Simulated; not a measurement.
# PdMn3N, PBE0: a self-consistent calculation at fixed positions

Program: an electronic-structure code (development build), plane waves with its own PAW datasets. The cell is strained, with displaced atoms. It was generated, and needn't be a real material.

## Input

Lengths are in Å, energies in eV and positions fractional. Keys for the starting density, mixing and convergence are left out.

```yaml
crystal:
  lattice:
    - [4.052286, 0.028329, -0.020546]
    - [0.028329, 4.070165, -0.023067]
    - [-0.020546, -0.023067, 4.018542]
  atoms:
    - { symbol: Pd, position: [0.038196, 0.039507, 0.998832], spin: 1.0 }
    - { symbol: Mn, position: [0.017671, 0.511672, 0.485332], spin: 4.5 }
    - { symbol: Mn, position: [0.510989, 0.963948, 0.503277], spin: 4.5 }
    - { symbol: Mn, position: [0.486633, 0.45817, 0.976607], spin: 4.5 }
    - { symbol: "N", position: [0.525933, 0.516712, 0.536925], spin: 0.0 }
kpoints:
  mp_grid: { grid: [3, 3, 3], shift: [0, 0, 0] }
magnetization:
  spin_polarized: true
scf:
  occupations: { method: cold, width: 0.1259 }
hamiltonian:
  pseudopotentials: { kind: paw }
  xc: pbe0
basis:
  ecutwfc: 420
```

## Result

The hybrid ran on the mesh above. Its free energy and density were then corrected to a 5×5×5 mesh, by adding the change that a PBE run showed between the two meshes.

- Free energy: -19054.9564 eV per cell, -3810.9913 eV per atom (its zero depends on the PAW datasets)
- Valence electrons: 68
- k-points at the start of the run: 14
- Spin: collinear
- Total spin moment of the cell: about 3.8 μB

Electrons near each atom are the smooth valence density's integral over a sphere (radii in Å: Pd 1.40, Mn 1.40, N 1.02). The spheres may overlap, only waves up to 11 Å⁻¹ are summed, and the values aren't ionic charges. The spin moments are the program's own, from other spheres that don't overlap.

| Atom | Electrons | Spin moment, μB |
|---|---|---|
| Pd 1 | 17.43 | 0.12 |
| Mn 2 | 14.48 | 3.64 |
| Mn 3 | 14.62 | -3.35 |
| Mn 4 | 14.78 | 3.29 |
| N 5 | 5.21 | -0.05 |

Long-wave Fourier components of the smooth valence density, as its integral over the cell times exp(-iG·r), in electrons:

| h k l | d, Å | Re | Im |
|---|---|---|---|
| 0 1 0 | 4.070 | -2.22 | -2.60 |
| 1 0 0 | 4.052 | -2.25 | -4.24 |
| 0 0 1 | 4.018 | -1.86 | 1.94 |
| 1 1 0 | 2.892 | 2.81 | -2.56 |
| 0 1 -1 | 2.876 | 4.35 | -7.73 |
| 1 0 -1 | 2.868 | 4.36 | -0.34 |
| 1 -1 0 | 2.852 | 4.75 | 1.43 |
| 0 1 1 | 2.843 | 5.00 | -9.68 |
| 1 0 1 | 2.839 | 4.10 | -6.91 |
| 1 1 -1 | 2.364 | 31.0 | -3.40 |
| 1 1 1 | 2.330 | 30.5 | 1.57 |
| 1 -1 1 | 2.326 | 31.9 | -1.58 |
| 1 -1 -1 | 2.325 | 31.4 | -6.69 |
| 0 2 0 | 2.035 | 29.8 | 2.01 |

This state isn't known to be the ground state.
